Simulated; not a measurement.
# Nb2Nd2O8, r2SCAN: a self-consistent calculation at fixed positions

Program: an electronic-structure code (development build), plane waves with its own PAW datasets. The cell is disordered. It was generated, and needn't be a real material.

## Input

Lengths are in Å, energies in eV and positions fractional. Keys for the starting density, mixing and convergence are left out.

```yaml
crystal:
  lattice:
    - [5.456597, -0.739336, -0.248763]
    - [0.588654, 5.464224, -0.054913]
    - [1.233501, 0.114005, 5.920823]
  atoms:
    - { symbol: Nb, position: [0.087384, 0.491134, 0.947329] }
    - { symbol: Nb, position: [0.644684, 0.067305, 0.287392] }
    - { symbol: Nd, position: [0.096338, 0.897004, 0.5404] }
    - { symbol: Nd, position: [0.60748, 0.244502, 0.787324] }
    - { symbol: O, position: [0.717843, 0.497357, 0.210552] }
    - { symbol: O, position: [0.295659, 0.467154, 0.571139] }
    - { symbol: O, position: [0.190854, 0.442052, 0.31379] }
    - { symbol: O, position: [0.497454, 0.65964, 0.385281] }
    - { symbol: O, position: [0.995311, 0.032778, 0.976981] }
    - { symbol: O, position: [0.25056, 0.843267, 0.107806] }
    - { symbol: O, position: [0.767687, 0.77692, 0.011283] }
    - { symbol: O, position: [0.445419, 0.583939, 0.112413] }
kpoints:
  mp_grid: { grid: [4, 4, 3], shift: [0.5, 0.0, 0.5] }
magnetization:
  spin_polarized: false
scf:
  occupations: { method: fermi_dirac }
  lower_state_search: standard
hamiltonian:
  pseudopotentials: { kind: paw }
  xc: r2scan
basis:
  ecutwfc: 500
```

## Result

- Free energy: -28337.0624 eV per cell, -2361.4219 eV per atom (its zero depends on the PAW datasets)
- Energy extrapolated to zero smearing: -28336.6432 eV per cell
- Valence electrons: 102
- k-points at the start of the run: 24
- Spin: not polarised

Electrons near each atom are the smooth valence density's integral over a sphere (radii in Å: Nb 1.40, Nd 1.40, O 0.95). The spheres may overlap, only waves up to 11 Å⁻¹ are summed, and the values aren't ionic charges.

| Atom | Electrons |
|---|---|
| Nb 1 | 10.97 |
| Nb 2 | 10.98 |
| Nd 3 | 11.44 |
| Nd 4 | 11.51 |
| O 5 | 5.52 |
| O 6 | 5.50 |
| O 7 | 5.45 |
| O 8 | 5.50 |
| O 9 | 5.47 |
| O 10 | 5.44 |
| O 11 | 5.46 |
| O 12 | 5.42 |

Long-wave Fourier components of the smooth valence density, as its integral over the cell times exp(-iG·r), in electrons:

| h k l | d, Å | Re | Im |
|---|---|---|---|
| 0 0 1 | 5.972 | 8.99 | -11.8 |
| 0 1 0 | 5.491 | -6.16 | 3.93 |
| 1 0 0 | 5.442 | -2.23 | -3.43 |
| 1 0 1 | 4.377 | 8.70 | 16.5 |
| 0 1 1 | 4.115 | 5.09 | 2.78 |
| 0 1 -1 | 3.973 | -15.0 | -1.29 |
| 1 -1 0 | 3.929 | -2.91 | 5.54 |
| 1 1 0 | 3.805 | 13.9 | 15.6 |
| 1 0 -1 | 3.742 | 3.30 | -0.72 |
| 1 1 1 | 3.423 | -14.2 | -1.38 |
| 1 -1 1 | 3.422 | 7.66 | 0.92 |
| 1 -1 -1 | 3.158 | -12.2 | 0.73 |
| 1 1 -1 | 3.031 | 2.08 | -4.74 |
| 0 0 2 | 2.986 | 6.00 | 1.09 |

This state isn't known to be the ground state.
